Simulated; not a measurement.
# IrMn3N, PBE0: a self-consistent calculation at fixed positions

Program: an electronic-structure code (development build), plane waves with its own PAW datasets. The cell matches entry 1009040 of the Crystallography Open Database, at 0.970 times its volume per atom.

## Input

Lengths are in Å, energies in eV and positions fractional. Keys for the starting density, mixing and convergence are left out.

```yaml
crystal:
  lattice:
    - [3.87348042, 0.0, 0.0]
    - [0.0, 3.87348042, 0.0]
    - [0.0, 0.0, 3.87348042]
  atoms:
    - { symbol: Ir, position: [0.0, 0.0, 0.0], spin: 1.0 }
    - { symbol: Mn, position: [0.0, 0.5, 0.5], spin: 4.5 }
    - { symbol: Mn, position: [0.5, 0.0, 0.5], spin: 4.5 }
    - { symbol: Mn, position: [0.5, 0.5, 0.0], spin: 4.5 }
    - { symbol: "N", position: [0.5, 0.5, 0.5] }
kpoints:
  mp_grid: { grid: [3, 3, 3], shift: [0, 0, 0] }
magnetization:
  spin_polarized: true
scf:
  occupations: { method: fermi_dirac }
hamiltonian:
  pseudopotentials: { kind: paw }
  xc: pbe0
basis:
  ecutwfc: 420
```

## Result

The hybrid ran on the mesh above. Its free energy and density were then corrected to a 5×5×5 mesh, by adding the change that a PBE run showed between the two meshes.

- Free energy: -24014.0889 eV per cell, -4802.8178 eV per atom (its zero depends on the PAW datasets)
- Valence electrons: 67
- Spin: collinear
- Total spin moment of the cell: about 4.3 μB

Electrons near each atom are the smooth valence density's integral over a sphere (radii in Å: Ir 1.40, Mn 1.40, N 1.02). The spheres may overlap, only waves up to 11 Å⁻¹ are summed, and the values aren't ionic charges. The spin moments are the program's own, from other spheres that don't overlap.

| Atom | Electrons | Spin moment, μB |
|---|---|---|
| Ir 1 | 16.10 | 0.42 |
| Mn 2 | 15.03 | -3.20 |
| Mn 3 | 15.01 | 3.32 |
| Mn 4 | 15.01 | 3.32 |
| N 5 | 5.30 | -0.03 |

Long-wave Fourier components of the smooth valence density, as its integral over the cell times exp(-iG·r), in electrons:

| h k l | d, Å | Re | Im |
|---|---|---|---|
| 0 0 1 | 3.873 | -3.47 | 0.00 |
| 0 1 0 | 3.873 | -3.47 | 0.00 |
| 1 0 0 | 3.873 | -3.43 | 0.00 |
| 0 1 1 | 2.739 | 2.37 | 0.00 |
| 0 1 -1 | 2.739 | 2.37 | 0.00 |
| 1 0 1 | 2.739 | 2.42 | 0.00 |
| 1 0 -1 | 2.739 | 2.42 | 0.00 |
| 1 1 0 | 2.739 | 2.42 | 0.00 |
| 1 -1 0 | 2.739 | 2.42 | 0.00 |
| 1 1 1 | 2.236 | 29.3 | 0.00 |
| 1 1 -1 | 2.236 | 29.3 | 0.00 |
| 1 -1 1 | 2.236 | 29.3 | 0.00 |
| 1 -1 -1 | 2.236 | 29.3 | 0.00 |
| 0 0 2 | 1.937 | 29.1 | 0.00 |

This state isn't known to be the ground state.
